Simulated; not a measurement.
# AlTiCu2, a composed functional: a self-consistent calculation at fixed positions

Program: an electronic-structure code (development build), plane waves with its own PAW datasets. The cell matches entry 1541231 of the Crystallography Open Database, at 1.005 times its volume per atom.

## Input

Lengths are in Å, energies in eV and positions fractional. Keys for the starting density, mixing and convergence are left out.

```yaml
crystal:
  lattice:
    - [0.0, 3.017068, 3.017068]
    - [3.017068, 0.0, 3.017068]
    - [3.017068, 3.017068, 0.0]
  atoms:
    - { symbol: Al, position: [0.0, 0.0, 0.0], spin: 0.0 }
    - { symbol: Ti, position: [0.5, 0.5, 0.5], spin: 1.0 }
    - { symbol: Cu, position: [0.25, 0.25, 0.25], spin: 1.0 }
    - { symbol: Cu, position: [0.75, 0.75, 0.75], spin: 1.0 }
kpoints:
  mp_grid: { grid: [3, 3, 3], shift: [0, 0, 0] }
magnetization:
  spin_polarized: true
scf:
  occupations: { method: gaussian, width: 0.1543 }
hamiltonian:
  pseudopotentials: { kind: paw }
  xc:
    exchange: pbe
    correlation: pbe
    exx: { coeff: 0.484, omega: 0.293 }
basis:
  ecutwfc: 420
```

## Result

The hybrid ran on the mesh above. Its free energy and density were then corrected to a 5×5×5 mesh, by adding the change that a PBE run showed between the two meshes.

- Free energy: -16284.7194 eV per cell, -4071.1798 eV per atom (its zero depends on the PAW datasets)
- Valence electrons: 53
- Spin: collinear
- Total spin moment of the cell: about 0.6 μB

Electrons near each atom are the smooth valence density's integral over a sphere (radii in Å: Al 1.40, Ti 1.40, Cu 1.40). The spheres may overlap, only waves up to 11 Å⁻¹ are summed, and the values aren't ionic charges. The spin moments are the program's own, from other spheres that don't overlap.

| Atom | Electrons | Spin moment, μB |
|---|---|---|
| Al 1 | 2.37 | -0.04 |
| Ti 2 | 10.91 | 0.55 |
| Cu 3 | 18.89 | 0.00 |
| Cu 4 | 18.89 | 0.00 |

Long-wave Fourier components of the smooth valence density, as its integral over the cell times exp(-iG·r), in electrons:

| h k l | d, Å | Re | Im |
|---|---|---|---|
| 0 0 1 | 3.484 | -7.16 | 0.00 |
| 0 1 0 | 3.484 | -7.13 | 0.00 |
| 1 0 0 | 3.484 | -7.16 | 0.00 |
| 1 1 1 | 3.484 | -7.14 | 0.00 |
| 0 1 1 | 3.017 | -21.7 | 0.00 |
| 1 0 1 | 3.017 | -21.7 | 0.00 |
| 1 1 0 | 3.017 | -21.7 | 0.00 |
| 0 1 -1 | 2.133 | 29.0 | 0.00 |
| 1 0 -1 | 2.133 | 29.1 | 0.00 |
| 1 1 2 | 2.133 | 29.1 | 0.00 |
| 1 2 1 | 2.133 | 29.0 | 0.00 |
| 1 -1 0 | 2.133 | 29.0 | 0.00 |
| 2 1 1 | 2.133 | 29.1 | 0.00 |
| 0 1 2 | 1.819 | -4.45 | 0.00 |

This state isn't known to be the ground state.
